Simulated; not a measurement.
# F6KAuBa2, PBE0: a self-consistent calculation at fixed positions

Program: an electronic-structure code (development build), plane waves with its own PAW datasets. The cell is a known structure type with other elements put in, then strained and with its atoms displaced. It was generated, and needn't be a real material.

## Input

Lengths are in Å, energies in eV and positions fractional. Keys for the starting density, mixing and convergence are left out.

```yaml
crystal:
  lattice:
    - [-0.039724, 4.532263, 4.480403]
    - [4.356979, -0.039666, 4.480345]
    - [4.368311, 4.543538, -0.050998]
  atoms:
    - { symbol: F, position: [0.757678, 0.246784, 0.239189] }
    - { symbol: F, position: [0.223624, 0.75169, 0.242525] }
    - { symbol: F, position: [0.257059, 0.766492, 0.753909] }
    - { symbol: F, position: [0.796339, 0.214975, 0.751074] }
    - { symbol: F, position: [0.248602, 0.231255, 0.759918] }
    - { symbol: F, position: [0.782783, 0.757058, 0.271478] }
    - { symbol: K, position: [0.516005, 0.481321, 0.5011] }
    - { symbol: Au, position: [0.984875, 0.010911, 0.013334] }
    - { symbol: Ba, position: [0.282234, 0.241602, 0.245877] }
    - { symbol: Ba, position: [0.734402, 0.733196, 0.763033] }
kpoints:
  mp_grid: { grid: [2, 2, 2], shift: [0, 0, 0] }
magnetization:
  spin_polarized: false
scf:
  occupations: { method: fermi_dirac }
hamiltonian:
  pseudopotentials: { kind: paw }
  xc: pbe0
basis:
  ecutwfc: 420
```

## Result

The hybrid ran on the mesh above. Its free energy and density were then corrected to a 4×4×4 mesh, by adding the change that a PBE run showed between the two meshes.

- Free energy: -31450.2610 eV per cell, -3145.0261 eV per atom (its zero depends on the PAW datasets)
- Valence electrons: 90
- k-points at the start of the run: 8
- Spin: not polarised

Electrons near each atom are the smooth valence density's integral over a sphere (radii in Å: F 0.96, K 1.40, Au 1.40, Ba 1.40). The spheres may overlap, only waves up to 11 Å⁻¹ are summed, and the values aren't ionic charges.

| Atom | Electrons |
|---|---|
| F 1 | 6.80 |
| F 2 | 6.74 |
| F 3 | 6.74 |
| F 4 | 6.76 |
| F 5 | 6.74 |
| F 6 | 6.76 |
| K 7 | 8.14 |
| Au 8 | 18.34 |
| Ba 9 | 7.23 |
| Ba 10 | 7.23 |

Long-wave Fourier components of the smooth valence density, as its integral over the cell times exp(-iG·r), in electrons:

| h k l | d, Å | Re | Im |
|---|---|---|---|
| 0 0 1 | 5.201 | 9.94 | -1.19 |
| 1 0 0 | 5.185 | 11.3 | 1.96 |
| 0 1 0 | 5.183 | 11.9 | -1.77 |
| 1 1 1 | 5.123 | 16.6 | -1.43 |
| 1 0 1 | 4.557 | 23.6 | -1.93 |
| 1 1 0 | 4.505 | 23.7 | 0.38 |
| 0 1 1 | 4.382 | 23.0 | -1.08 |
| 0 1 -1 | 3.222 | 14.4 | -1.62 |
| 2 1 1 | 3.186 | 15.2 | 1.10 |
| 1 -1 0 | 3.169 | 14.2 | 0.20 |
| 1 0 -1 | 3.160 | 13.3 | 1.36 |
| 1 1 2 | 3.149 | 13.2 | -5.23 |
| 1 2 1 | 3.123 | 14.0 | 4.16 |
| 1 -1 1 | 2.746 | 1.73 | 2.70 |

This state isn't known to be the ground state.
